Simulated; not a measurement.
# Si4Ta4Rh4, a composed functional: a self-consistent calculation at fixed positions

Program: an electronic-structure code (development build), plane waves with its own PAW datasets. The cell is disordered. It was generated, and needn't be a real material.

## Input

Lengths are in Å, energies in eV and positions fractional. Keys for the starting density, mixing and convergence are left out.

```yaml
crystal:
  lattice:
    - [5.480245, -0.267406, 1.826287]
    - [0.916127, 6.33126, -1.227895]
    - [0.492187, -1.913141, 5.834413]
  atoms:
    - { symbol: Si, position: [0.492916, 0.894462, 0.526938] }
    - { symbol: Si, position: [0.236743, 0.678665, 0.588283] }
    - { symbol: Si, position: [0.601232, 0.208732, 0.73694] }
    - { symbol: Si, position: [0.100503, 0.436289, 0.331764] }
    - { symbol: Ta, position: [0.580607, 0.559028, 0.68128] }
    - { symbol: Ta, position: [0.297746, 0.230937, 0.501981] }
    - { symbol: Ta, position: [0.705863, 0.312246, 0.120563] }
    - { symbol: Ta, position: [0.177142, 0.009646, 0.029264] }
    - { symbol: Rh, position: [0.03019, 0.574497, 0.029383] }
    - { symbol: Rh, position: [0.871972, 0.829017, 0.551472] }
    - { symbol: Rh, position: [0.763415, 0.85967, 0.001303] }
    - { symbol: Rh, position: [0.322424, 0.769103, 0.221557] }
kpoints:
  mp_grid: { grid: [4, 3, 4], shift: [0.0, 0.5, 0.5] }
magnetization:
  spin_polarized: false
scf:
  occupations: { method: fermi_dirac, width: 0.0943 }
  lower_state_search: "off"
hamiltonian:
  pseudopotentials: { kind: paw }
  xc: { exchange: r2scan, correlation: pbe }
basis:
  ecutwfc: 500
```

## Result

- Free energy: -67981.0362 eV per cell, -5665.0863 eV per atom (its zero depends on the PAW datasets)
- Energy extrapolated to zero smearing: -67980.9159 eV per cell
- Valence electrons: 136
- k-points at the start of the run: 24
- Spin: not polarised

Electrons near each atom are the smooth valence density's integral over a sphere (radii in Å: Si 1.40, Ta 1.40, Rh 1.40). The spheres may overlap, only waves up to 11 Å⁻¹ are summed, and the values aren't ionic charges.

| Atom | Electrons |
|---|---|
| Si 1 | 4.56 |
| Si 2 | 4.64 |
| Si 3 | 4.01 |
| Si 4 | 4.30 |
| Ta 5 | 11.56 |
| Ta 6 | 11.38 |
| Ta 7 | 11.24 |
| Ta 8 | 11.44 |
| Rh 9 | 16.60 |
| Rh 10 | 17.01 |
| Rh 11 | 16.64 |
| Rh 12 | 16.92 |

Long-wave Fourier components of the smooth valence density, as the integral over the cell of the density times exp(-iG·r), in electrons:

| h k l | d, Å | Re | Im |
|---|---|---|---|
| 0 1 0 | 5.555 | 2.11 | 29.1 |
| 0 1 -1 | 5.250 | -1.37 | 8.77 |
| 1 0 0 | 5.144 | 6.40 | 2.23 |
| 0 0 1 | 4.841 | 13.9 | -9.53 |
| 1 0 1 | 4.777 | -2.13 | 3.72 |
| 1 1 0 | 4.385 | -4.69 | 10.6 |
| 1 -1 1 | 4.240 | -21.7 | 26.9 |
| 1 -1 0 | 3.363 | 6.11 | -9.21 |
| 1 1 -1 | 3.287 | 7.98 | 5.20 |
| 0 2 -1 | 3.250 | 8.93 | -13.0 |
| 1 1 1 | 3.213 | -4.71 | -10.6 |
| 1 -1 2 | 3.040 | 12.8 | -8.32 |
| 0 1 1 | 2.963 | 1.28 | 3.51 |
| 1 0 -1 | 2.922 | 21.9 | 5.66 |

This state isn't known to be the ground state.
